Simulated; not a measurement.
# Ba6Si2N6, PBE: a self-consistent calculation at fixed positions

Program: an electronic-structure code (development build), plane waves with its own PAW datasets. The cell is a known structure type with other elements put in, then strained and with its atoms displaced. It was generated, and needn't be a real material.

## Input

Lengths are in Å, energies in eV and positions fractional. Keys for the starting density, mixing and convergence are left out.

```yaml
crystal:
  lattice:
    - [7.672682, -0.002431, -0.001308]
    - [-3.838447, 6.65008, -0.000377]
    - [-0.000933, -0.000849, 5.474791]
  atoms:
    - { symbol: Ba, position: [0.336071, 0.26557, 0.245619] }
    - { symbol: Ba, position: [0.051162, 0.37323, 0.722493] }
    - { symbol: Ba, position: [0.743401, 0.076997, 0.24395] }
    - { symbol: Ba, position: [0.664577, 0.730148, 0.735201] }
    - { symbol: Ba, position: [0.913404, 0.636466, 0.258722] }
    - { symbol: Ba, position: [0.284302, 0.935041, 0.725162] }
    - { symbol: Si, position: [0.375417, 0.667337, 0.228254] }
    - { symbol: Si, position: [0.653488, 0.338635, 0.739999] }
    - { symbol: "N", position: [0.081998, 0.411316, 0.234451] }
    - { symbol: "N", position: [0.661832, 0.047019, 0.713536] }
    - { symbol: "N", position: [0.61378, 0.691887, 0.283815] }
    - { symbol: "N", position: [0.899708, 0.605425, 0.778296] }
    - { symbol: "N", position: [0.275343, 0.880386, 0.217455] }
    - { symbol: "N", position: [0.434143, 0.320159, 0.752776] }
kpoints:
  mp_grid: { grid: [3, 3, 4], shift: [0.5, 0.0, 0.0] }
magnetization:
  spin_polarized: false
scf:
  occupations: { method: fermi_dirac }
  lower_state_search: "off"
hamiltonian:
  pseudopotentials: { kind: paw }
  xc: pbe
basis:
  ecutwfc: 420
```

## Result

- Free energy: -39276.5795 eV per cell, -2805.4700 eV per atom (its zero depends on the PAW datasets)
- Energy extrapolated to zero smearing: -39276.4608 eV per cell
- Valence electrons: 98
- k-points at the start of the run: 19
- Spin: not polarised

Electrons near each atom are the smooth valence density's integral over a sphere (radii in Å: Ba 1.40, Si 1.40, N 1.02). The spheres may overlap, only waves up to 11 Å⁻¹ are summed, and the values aren't ionic charges.

| Atom | Electrons |
|---|---|
| Ba 1 | 7.48 |
| Ba 2 | 7.52 |
| Ba 3 | 7.52 |
| Ba 4 | 7.62 |
| Ba 5 | 7.58 |
| Ba 6 | 7.53 |
| Si 7 | 3.82 |
| Si 8 | 4.39 |
| N 9 | 4.71 |
| N 10 | 4.67 |
| N 11 | 4.90 |
| N 12 | 4.80 |
| N 13 | 4.68 |
| N 14 | 4.99 |

Long-wave Fourier components of the smooth valence density, as its integral over the cell times exp(-iG·r), in electrons:

| h k l | d, Å | Re | Im |
|---|---|---|---|
| 0 1 0 | 6.649 | -4.94 | 2.36 |
| 1 -1 0 | 6.648 | -4.31 | -1.40 |
| 1 0 0 | 6.644 | -3.12 | 3.17 |
| 0 0 1 | 5.475 | -2.36 | -0.14 |
| 0 1 -1 | 4.227 | -3.52 | -0.64 |
| 1 -1 -1 | 4.226 | -5.90 | -0.07 |
| 1 0 -1 | 4.226 | 5.91 | 1.08 |
| 1 -1 1 | 4.226 | 4.64 | -2.95 |
| 0 1 1 | 4.226 | 2.01 | 0.61 |
| 1 0 1 | 4.224 | -3.91 | -4.76 |
| 1 -2 0 | 3.839 | -15.3 | 0.60 |
| 1 1 0 | 3.837 | -19.4 | -0.90 |
| 2 -1 0 | 3.836 | -20.9 | 2.94 |
| 0 2 0 | 3.324 | -4.08 | 1.31 |

This state isn't known to be the ground state.
